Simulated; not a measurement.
# Sn2C2O6H2, a composed functional: a self-consistent calculation at fixed positions

Program: an electronic-structure code (development build), plane waves with its own PAW datasets. The cell is a known structure type with other elements put in, then strained and with its atoms displaced. It was generated, and needn't be a real material.

## Input

Lengths are in Å, energies in eV and positions fractional. Keys for the starting density, mixing and convergence are left out.

```yaml
crystal:
  lattice:
    - [4.22304, -0.074179, 3.693035]
    - [3.286797, -5.692435, 0.012834]
    - [2.187897, -0.019037, -3.706307]
  atoms:
    - { symbol: Sn, position: [0.756075, 0.266122, 0.83481] }
    - { symbol: Sn, position: [0.030107, 0.721075, 0.596466] }
    - { symbol: C, position: [0.362151, 0.277564, 0.255198] }
    - { symbol: C, position: [0.645887, 0.723186, 0.040361] }
    - { symbol: O, position: [0.598254, 0.154704, 0.175004] }
    - { symbol: O, position: [0.754193, 0.842068, 0.818389] }
    - { symbol: O, position: [0.148376, 0.440752, 0.967872] }
    - { symbol: O, position: [0.583494, 0.556411, 0.918691] }
    - { symbol: O, position: [0.402948, 0.38915, 0.492421] }
    - { symbol: O, position: [0.803577, 0.611871, 0.372668] }
    - { symbol: H, position: [0.263548, 0.143137, 0.377084] }
    - { symbol: H, position: [0.409281, 0.856925, 0.028795] }
kpoints:
  mp_grid: { grid: [4, 3, 5], shift: [0.0, 0.0, 0.5] }
magnetization:
  spin_polarized: false
scf:
  occupations: { method: fermi_dirac }
  lower_state_search: "off"
hamiltonian:
  pseudopotentials: { kind: paw }
  xc: { exchange: rpbe, correlation: pbe }
basis:
  ecutwfc: 420
```

## Result

- Free energy: -16009.2542 eV per cell, -1334.1045 eV per atom (its zero depends on the PAW datasets)
- Energy extrapolated to zero smearing: -16009.2022 eV per cell
- Valence electrons: 74
- k-points at the start of the run: 31
- Spin: not polarised

Electrons near each atom are the smooth valence density's integral over a sphere (radii in Å: Sn 1.40, C 1.06, O 0.95, H 0.66). The spheres may overlap, only waves up to 11 Å⁻¹ are summed, and the values aren't ionic charges.

| Atom | Electrons |
|---|---|
| Sn 1 | 12.64 |
| Sn 2 | 12.75 |
| C 3 | 4.98 |
| C 4 | 4.90 |
| O 5 | 5.89 |
| O 6 | 5.85 |
| O 7 | 5.98 |
| O 8 | 5.85 |
| O 9 | 5.87 |
| O 10 | 5.97 |
| H 11 | 0.72 |
| H 12 | 0.73 |

Long-wave Fourier components of the smooth valence density, as its integral over the cell times exp(-iG·r), in electrons:

| h k l | d, Å | Re | Im |
|---|---|---|---|
| 0 1 0 | 5.644 | -15.9 | -0.15 |
| 1 1 0 | 5.010 | -2.69 | 18.0 |
| 1 0 0 | 4.899 | -1.90 | 16.6 |
| 0 1 1 | 3.979 | -4.31 | -10.8 |
| 0 0 1 | 3.943 | 4.83 | 9.75 |
| 1 0 -1 | 3.702 | -0.84 | 0.58 |
| 1 2 0 | 3.150 | 2.22 | -10.5 |
| 1 1 -1 | 3.105 | 3.27 | -18.8 |
| 1 1 1 | 3.092 | 0.52 | -0.53 |
| 1 -1 -1 | 3.086 | -0.78 | 18.3 |
| 1 -1 0 | 3.067 | 1.27 | -8.48 |
| 0 2 1 | 2.831 | -5.16 | -4.37 |
| 0 2 0 | 2.822 | -13.9 | -1.15 |
| 0 1 -1 | 2.792 | 5.08 | -5.26 |

This state isn't known to be the ground state.
